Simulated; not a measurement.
# Al2S8P2, PBEsol: a self-consistent calculation at fixed positions

Program: an electronic-structure code (development build), plane waves with its own PAW datasets. The cell is strained, with displaced atoms. It was generated, and needn't be a real material.

## Input

Lengths are in Å, energies in eV and positions fractional. Keys for the starting density, mixing and convergence are left out.

```yaml
crystal:
  lattice:
    - [5.455849, 0.016975, 0.009723]
    - [0.017156, 5.538617, -0.004788]
    - [0.015685, -0.007642, 8.776821]
  atoms:
    - { symbol: Al, position: [0.457645, 0.978165, 0.509307] }
    - { symbol: S, position: [0.19158, 0.266619, 0.12805] }
    - { symbol: S, position: [0.840688, 0.744143, 0.120867] }
    - { symbol: S, position: [0.197457, 0.724438, 0.847074] }
    - { symbol: S, position: [0.8229, 0.223795, 0.892079] }
    - { symbol: Al, position: [0.026105, 0.013345, 0.9773] }
    - { symbol: S, position: [0.737118, 0.760979, 0.609218] }
    - { symbol: S, position: [0.249372, 0.212607, 0.633331] }
    - { symbol: S, position: [0.792685, 0.225932, 0.373292] }
    - { symbol: S, position: [0.220376, 0.803825, 0.372244] }
    - { symbol: P, position: [0.029291, 0.53001, 0.019792] }
    - { symbol: P, position: [0.967515, 0.014688, 0.514686] }
kpoints:
  mp_grid: { grid: [4, 3, 2], shift: [0.5, 0.5, 0.0] }
magnetization:
  spin_polarized: false
scf:
  occupations: { method: gaussian, width: 0.1205 }
  lower_state_search: "off"
hamiltonian:
  pseudopotentials: { kind: paw }
  xc: pbesol
basis:
  ecutwfc: 420
```

## Result

- Free energy: -9609.2984 eV per cell, -800.7749 eV per atom (its zero depends on the PAW datasets)
- Energy extrapolated to zero smearing: -9609.2984 eV per cell
- Valence electrons: 64
- k-points at the start of the run: 12
- Spin: not polarised

Electrons near each atom are the smooth valence density's integral over a sphere (radii in Å: Al 1.40, S 1.32, P 1.39). The spheres may overlap, only waves up to 11 Å⁻¹ are summed, and the values aren't ionic charges.

| Atom | Electrons |
|---|---|
| Al 1 | 3.20 |
| S 2 | 5.67 |
| S 3 | 5.83 |
| S 4 | 5.50 |
| S 5 | 5.66 |
| Al 6 | 3.75 |
| S 7 | 5.50 |
| S 8 | 5.49 |
| S 9 | 5.48 |
| S 10 | 5.52 |
| P 11 | 5.95 |
| P 12 | 5.46 |

Long-wave Fourier components of the smooth valence density, as the integral over the cell of the density times exp(-iG·r), in electrons:

| h k l | d, Å | Re | Im |
|---|---|---|---|
| 0 0 1 | 8.777 | -0.37 | 0.27 |
| 0 1 0 | 5.538 | 6.66 | 0.20 |
| 1 0 0 | 5.456 | 16.5 | -1.41 |
| 0 1 -1 | 4.688 | -8.13 | -1.38 |
| 0 1 1 | 4.680 | -9.25 | 0.10 |
| 1 0 1 | 4.641 | 7.45 | -2.72 |
| 1 0 -1 | 4.626 | 5.97 | 1.10 |
| 0 0 2 | 4.388 | 8.27 | -0.97 |
| 1 1 0 | 3.899 | 0.31 | 0.22 |
| 1 -1 0 | 3.875 | 0.17 | 1.03 |
| 1 1 1 | 3.565 | -2.51 | 2.71 |
| 1 1 -1 | 3.561 | -2.50 | 2.69 |
| 1 -1 1 | 3.550 | -4.11 | 1.44 |
| 1 -1 -1 | 3.540 | -2.05 | -0.16 |

This state isn't known to be the ground state.
